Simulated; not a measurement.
# Ni2Bi2P6, r2SCAN: a self-consistent calculation at fixed positions

Program: an electronic-structure code (development build), plane waves with its own PAW datasets. The cell is a known structure type with other elements put in, then strained and with its atoms displaced. It was generated, and needn't be a real material.

## Input

Lengths are in Å, energies in eV and positions fractional. Keys for the starting density, mixing and convergence are left out.

```yaml
crystal:
  lattice:
    - [2.900902, -2.025567, -5.251562]
    - [0.041299, 3.584002, -5.244451]
    - [3.899347, 2.089967, 5.241511]
  atoms:
    - { symbol: Ni, position: [0.345373, 0.357225, 0.058338] }
    - { symbol: Ni, position: [0.647402, 0.66679, 0.955492] }
    - { symbol: Bi, position: [0.139804, 0.141736, 0.427695] }
    - { symbol: Bi, position: [0.869327, 0.852835, 0.582831] }
    - { symbol: P, position: [0.559499, 0.942725, 0.754287] }
    - { symbol: P, position: [0.256823, 0.555721, 0.739406] }
    - { symbol: P, position: [0.932261, 0.258369, 0.737281] }
    - { symbol: P, position: [0.436176, 0.058329, 0.248888] }
    - { symbol: P, position: [0.771514, 0.428411, 0.252885] }
    - { symbol: P, position: [0.054359, 0.751198, 0.241216] }
kpoints:
  mp_grid: { grid: [4, 4, 3], shift: [0.0, 0.0, 0.0] }
magnetization:
  spin_polarized: false
scf:
  occupations: { method: methfessel_paxton, width: 0.0772 }
  lower_state_search: "off"
hamiltonian:
  pseudopotentials: { kind: paw }
  xc: r2scan
basis:
  ecutwfc: 500
```

## Result

- Free energy: -41059.0748 eV per cell, -4105.9075 eV per atom (its zero depends on the PAW datasets)
- Energy extrapolated to zero smearing: -41059.0742 eV per cell
- Valence electrons: 96
- k-points at the start of the run: 26
- Spin: not polarised

Electrons near each atom are the smooth valence density's integral over a sphere (radii in Å: Ni 1.38, Bi 1.40, P 1.39). The spheres may overlap, only waves up to 11 Å⁻¹ are summed, and the values aren't ionic charges.

| Atom | Electrons |
|---|---|
| Ni 1 | 17.36 |
| Ni 2 | 17.44 |
| Bi 3 | 13.29 |
| Bi 4 | 13.19 |
| P 5 | 4.44 |
| P 6 | 4.53 |
| P 7 | 4.43 |
| P 8 | 4.44 |
| P 9 | 4.55 |
| P 10 | 4.46 |

Long-wave Fourier components of the smooth valence density, as its integral over the cell times exp(-iG·r), in electrons:

| h k l | d, Å | Re | Im |
|---|---|---|---|
| 0 0 1 | 5.801 | 9.42 | -0.68 |
| 0 1 0 | 5.248 | -3.95 | 1.28 |
| 1 1 -1 | 5.246 | -5.77 | 0.45 |
| 1 0 0 | 5.184 | -3.22 | -0.71 |
| 1 1 0 | 4.657 | -16.9 | 0.50 |
| 1 0 -1 | 4.655 | -16.2 | 0.08 |
| 0 1 -1 | 4.597 | -13.6 | 0.78 |
| 0 1 1 | 3.435 | -37.6 | 3.08 |
| 1 1 -2 | 3.410 | -39.2 | -1.23 |
| 1 0 1 | 3.376 | -38.6 | 1.00 |
| 1 2 -1 | 3.176 | 39.0 | -1.61 |
| 2 1 -1 | 3.166 | 38.7 | 0.45 |
| 1 -1 0 | 3.148 | 38.1 | 2.06 |
| 1 0 -2 | 2.955 | -3.09 | 0.33 |

This state isn't known to be the ground state.
